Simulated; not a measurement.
# Rh3BHo, r2SCAN: a self-consistent calculation at fixed positions

Program: an electronic-structure code (development build), plane waves with its own PAW datasets. The cell is a known structure type with other elements put in, then strained and with its atoms displaced. It was generated, and needn't be a real material.

## Input

Lengths are in Å, energies in eV and positions fractional. Keys for the starting density, mixing and convergence are left out.

```yaml
crystal:
  lattice:
    - [4.09785, 0.01959, 0.049982]
    - [0.01959, 4.094092, -0.003455]
    - [0.049982, -0.003455, 4.150281]
  atoms:
    - { symbol: Rh, position: [0.020081, 0.505715, 0.496212] }
    - { symbol: Rh, position: [0.507532, 0.005593, 0.494126] }
    - { symbol: Rh, position: [0.531321, 0.496792, 0.013386] }
    - { symbol: B, position: [0.467855, 0.486183, 0.483388] }
    - { symbol: Ho, position: [0.977047, 0.006796, 0.994364] }
kpoints:
  mp_grid: { grid: [5, 5, 4], shift: [0.0, 0.0, 0.5] }
magnetization:
  spin_polarized: false
scf:
  occupations: { method: fermi_dirac, width: 0.0466 }
  lower_state_search: standard
hamiltonian:
  pseudopotentials: { kind: paw }
  xc: r2scan
basis:
  ecutwfc: 500
```

## Result

- Free energy: -30733.0549 eV per cell, -6146.6110 eV per atom (its zero depends on the PAW datasets)
- Energy extrapolated to zero smearing: -30732.9757 eV per cell
- Valence electrons: 75
- k-points at the start of the run: 50
- Spin: not polarised

Electrons near each atom are the smooth valence density's integral over a sphere (radii in Å: Rh 1.40, B 1.15, Ho 1.40). The spheres may overlap, only waves up to 11 Å⁻¹ are summed, and the values aren't ionic charges.

| Atom | Electrons |
|---|---|
| Rh 1 | 16.70 |
| Rh 2 | 16.64 |
| Rh 3 | 16.63 |
| B 4 | 3.85 |
| Ho 5 | 19.10 |

Long-wave Fourier components of the smooth valence density, as its integral over the cell times exp(-iG·r), in electrons:

| h k l | d, Å | Re | Im |
|---|---|---|---|
| 0 0 1 | 4.149 | 1.00 | -1.57 |
| 1 0 0 | 4.097 | 1.08 | 3.46 |
| 0 1 0 | 4.094 | 1.04 | -1.13 |
| 1 0 1 | 2.951 | 4.27 | 6.80 |
| 0 1 -1 | 2.917 | 4.08 | -2.03 |
| 0 1 1 | 2.912 | 4.04 | 0.72 |
| 1 1 0 | 2.910 | 3.93 | 2.50 |
| 1 -1 0 | 2.882 | 3.58 | 1.46 |
| 1 0 -1 | 2.881 | 4.07 | 3.44 |
| 1 1 1 | 2.400 | 35.6 | -2.67 |
| 1 -1 1 | 2.388 | 35.2 | -0.66 |
| 1 1 -1 | 2.365 | 35.2 | -2.80 |
| 1 -1 -1 | 2.347 | 34.9 | -0.81 |
| 0 0 2 | 2.075 | 31.2 | 0.48 |

This state isn't known to be the ground state.
